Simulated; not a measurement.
# Sr4N8H16, a composed functional: a self-consistent calculation at fixed positions

Program: an electronic-structure code (development build), plane waves with its own PAW datasets. The cell is a slab in vacuum. It was generated, and needn't be a real material.

## Input

Lengths are in Å, energies in eV and positions fractional. Keys for the starting density, mixing and convergence are left out.

```yaml
crystal:
  lattice:
    - [5.35965, 0.0, 0.0]
    - [2.80554, 5.986351, 0.0]
    - [0.0, 0.0, 26.09885805]
  atoms:
    - { symbol: Sr, position: [0.922836, 0.147556, 0.37382554] }
    - { symbol: Sr, position: [0.71365, 0.557035, 0.56853692] }
    - { symbol: Sr, position: [0.229724, 0.540733, 0.32568475] }
    - { symbol: Sr, position: [0.01557, 0.948645, 0.52077383] }
    - { symbol: "N", position: [0.111932, 0.757826, 0.4207166] }
    - { symbol: "N", position: [0.899451, 0.17502, 0.61633189] }
    - { symbol: "N", position: [0.421279, 0.159621, 0.37246731] }
    - { symbol: "N", position: [0.211006, 0.573081, 0.5675747] }
    - { symbol: "N", position: [0.830169, 0.335102, 0.47289275] }
    - { symbol: "N", position: [0.611895, 0.744044, 0.66884776] }
    - { symbol: "N", position: [0.72654, 0.52841, 0.32700839] }
    - { symbol: "N", position: [0.522853, 0.936848, 0.52221682] }
    - { symbol: H, position: [0.655109, 0.691086, 0.34611038] }
    - { symbol: H, position: [0.442562, 0.099709, 0.54325477] }
    - { symbol: H, position: [0.611576, 0.435612, 0.46348755] }
    - { symbol: H, position: [0.397545, 0.846774, 0.65674306] }
    - { symbol: H, position: [0.509812, 0.967964, 0.47869387] }
    - { symbol: H, position: [0.291635, 0.376803, 0.67431525] }
    - { symbol: H, position: [0.939281, 0.433918, 0.46146411] }
    - { symbol: H, position: [0.725808, 0.83586, 0.65666847] }
    - { symbol: H, position: [0.499279, 0.000132, 0.35179011] }
    - { symbol: H, position: [0.280095, 0.406463, 0.54900842] }
    - { symbol: H, position: [0.995277, 0.668948, 0.43225713] }
    - { symbol: H, position: [0.787193, 0.079002, 0.62709192] }
    - { symbol: H, position: [0.421184, 0.139677, 0.41508569] }
    - { symbol: H, position: [0.208409, 0.547585, 0.61034497] }
    - { symbol: H, position: [0.32028, 0.670468, 0.43071175] }
    - { symbol: H, position: [0.10806, 0.076029, 0.6273435] }
kpoints:
  mp_grid: { grid: [4, 3, 1], shift: [0.0, 0.0, 0.0] }
magnetization:
  spin_polarized: false
scf:
  occupations: { method: cold, width: 0.0341 }
  lower_state_search: "off"
hamiltonian:
  pseudopotentials: { kind: paw }
  xc: { exchange: r2scan, correlation: pbesol }
efield:
  axis: 3
  dipole_correction: true
basis:
  ecutwfc: 500
```

## Result

- Free energy: -17599.3419 eV per cell, -628.5479 eV per atom (its zero depends on the PAW datasets)
- Energy extrapolated to zero smearing: -17599.3400 eV per cell
- Valence electrons: 96
- k-points at the start of the run: 7
- Spin: not polarised

Electrons near each atom are the smooth valence density's integral over a sphere (radii in Å: Sr 1.40, N 1.02, H 0.66). The spheres may overlap, only waves up to 11 Å⁻¹ are summed, and the values aren't ionic charges.

| Atom | Electrons |
|---|---|
| Sr 1 | 8.04 |
| Sr 2 | 8.03 |
| Sr 3 | 8.01 |
| Sr 4 | 8.04 |
| N 5 | 5.18 |
| N 6 | 5.06 |
| N 7 | 5.12 |
| N 8 | 5.09 |
| N 9 | 5.10 |
| N 10 | 4.91 |
| N 11 | 4.85 |
| N 12 | 5.06 |
| H 13 | 0.85 |
| H 14 | 0.81 |
| H 15 | 0.84 |
| H 16 | 0.84 |
| H 17 | 0.77 |
| H 18 | 0.42 |
| H 19 | 0.86 |
| H 20 | 0.88 |
| H 21 | 0.84 |
| H 22 | 0.83 |
| H 23 | 0.89 |
| H 24 | 0.86 |
| H 25 | 0.80 |
| H 26 | 0.78 |
| H 27 | 0.92 |
| H 28 | 0.89 |

Long-wave Fourier components of the smooth valence density, as its integral over the cell times exp(-iG·r), in electrons:

| h k l | d, Å | Re | Im |
|---|---|---|---|
| 0 0 1 | 26.099 | -73.1 | -9.47 |
| 0 0 2 | 13.049 | 24.1 | 7.04 |
| 0 0 3 | 8.700 | 12.6 | 6.12 |
| 0 0 4 | 6.525 | -16.6 | -18.0 |
| 0 1 0 | 5.986 | -4.96 | 3.24 |
| 0 1 1 | 5.835 | -5.85 | 2.76 |
| 0 1 -1 | 5.835 | 6.37 | -6.79 |
| 0 1 2 | 5.441 | 16.0 | -0.21 |
| 0 1 -2 | 5.441 | -0.49 | 1.62 |
| 0 0 5 | 5.220 | -0.02 | 19.1 |
| 0 1 3 | 4.932 | -14.5 | -11.4 |
| 0 1 -3 | 4.932 | -3.36 | 5.79 |
| 1 1 0 | 4.930 | 9.11 | -5.99 |
| 1 0 0 | 4.853 | 7.45 | 6.66 |

This state isn't known to be the ground state.
